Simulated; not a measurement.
# Tl2Ag2K4, PBEsol: a self-consistent calculation at fixed positions

Program: an electronic-structure code (development build), plane waves with its own PAW datasets. The cell is a known structure type with other elements put in, then strained and with its atoms displaced. It was generated, and needn't be a real material.

## Input

Lengths are in Å, energies in eV and positions fractional. Keys for the starting density, mixing and convergence are left out.

```yaml
crystal:
  lattice:
    - [5.031715, 4.010753, -0.059747]
    - [5.087079, -4.08052, 0.014218]
    - [0.027291, 0.055871, -6.040807]
  atoms:
    - { symbol: Tl, position: [0.192999, 0.766109, 0.802539] }
    - { symbol: Tl, position: [0.765003, 0.237278, 0.26727] }
    - { symbol: Ag, position: [0.49959, 0.448375, 0.992007] }
    - { symbol: Ag, position: [0.477771, 0.475371, 0.507985] }
    - { symbol: K, position: [0.701005, 0.976265, 0.724181] }
    - { symbol: K, position: [0.330006, 0.003319, 0.249149] }
    - { symbol: K, position: [0.044117, 0.669814, 0.291297] }
    - { symbol: K, position: [0.020502, 0.332516, 0.729173] }
kpoints:
  mp_grid: { grid: [3, 3, 3], shift: [0.5, 0.0, 0.5] }
magnetization:
  spin_polarized: false
scf:
  occupations: { method: fermi_dirac }
  lower_state_search: "off"
hamiltonian:
  pseudopotentials: { kind: paw }
  xc: pbesol
basis:
  ecutwfc: 420
```

## Result

- Free energy: -43698.8637 eV per cell, -5462.3580 eV per atom (its zero depends on the PAW datasets)
- Energy extrapolated to zero smearing: -43698.7780 eV per cell
- Valence electrons: 100
- k-points at the start of the run: 14
- Spin: not polarised

Electrons near each atom are the smooth valence density's integral over a sphere (radii in Å: Tl 1.40, Ag 1.40, K 1.40). The spheres may overlap, only waves up to 11 Å⁻¹ are summed, and the values aren't ionic charges.

| Atom | Electrons |
|---|---|
| Tl 1 | 11.38 |
| Tl 2 | 11.45 |
| Ag 3 | 18.09 |
| Ag 4 | 18.10 |
| K 5 | 7.87 |
| K 6 | 7.86 |
| K 7 | 7.90 |
| K 8 | 7.87 |

Long-wave Fourier components of the smooth valence density, as its integral over the cell times exp(-iG·r), in electrons:

| h k l | d, Å | Re | Im |
|---|---|---|---|
| 0 1 0 | 6.362 | -23.7 | -7.18 |
| 1 0 0 | 6.276 | -20.4 | -4.26 |
| 0 0 1 | 6.040 | -1.66 | 1.29 |
| 1 1 0 | 5.059 | 38.9 | 13.9 |
| 0 1 -1 | 4.399 | 8.95 | 2.33 |
| 1 0 1 | 4.396 | 3.78 | 0.02 |
| 0 1 1 | 4.361 | -6.75 | -1.01 |
| 1 0 -1 | 4.309 | -6.29 | -4.41 |
| 1 -1 0 | 4.045 | 1.83 | -5.42 |
| 1 1 1 | 3.896 | 0.04 | -1.82 |
| 1 1 -1 | 3.861 | 5.64 | 0.63 |
| 1 -1 1 | 3.390 | -15.0 | -0.25 |
| 1 -1 -1 | 3.332 | 13.5 | -11.6 |
| 0 2 0 | 3.181 | 13.4 | 13.6 |

This state isn't known to be the ground state.
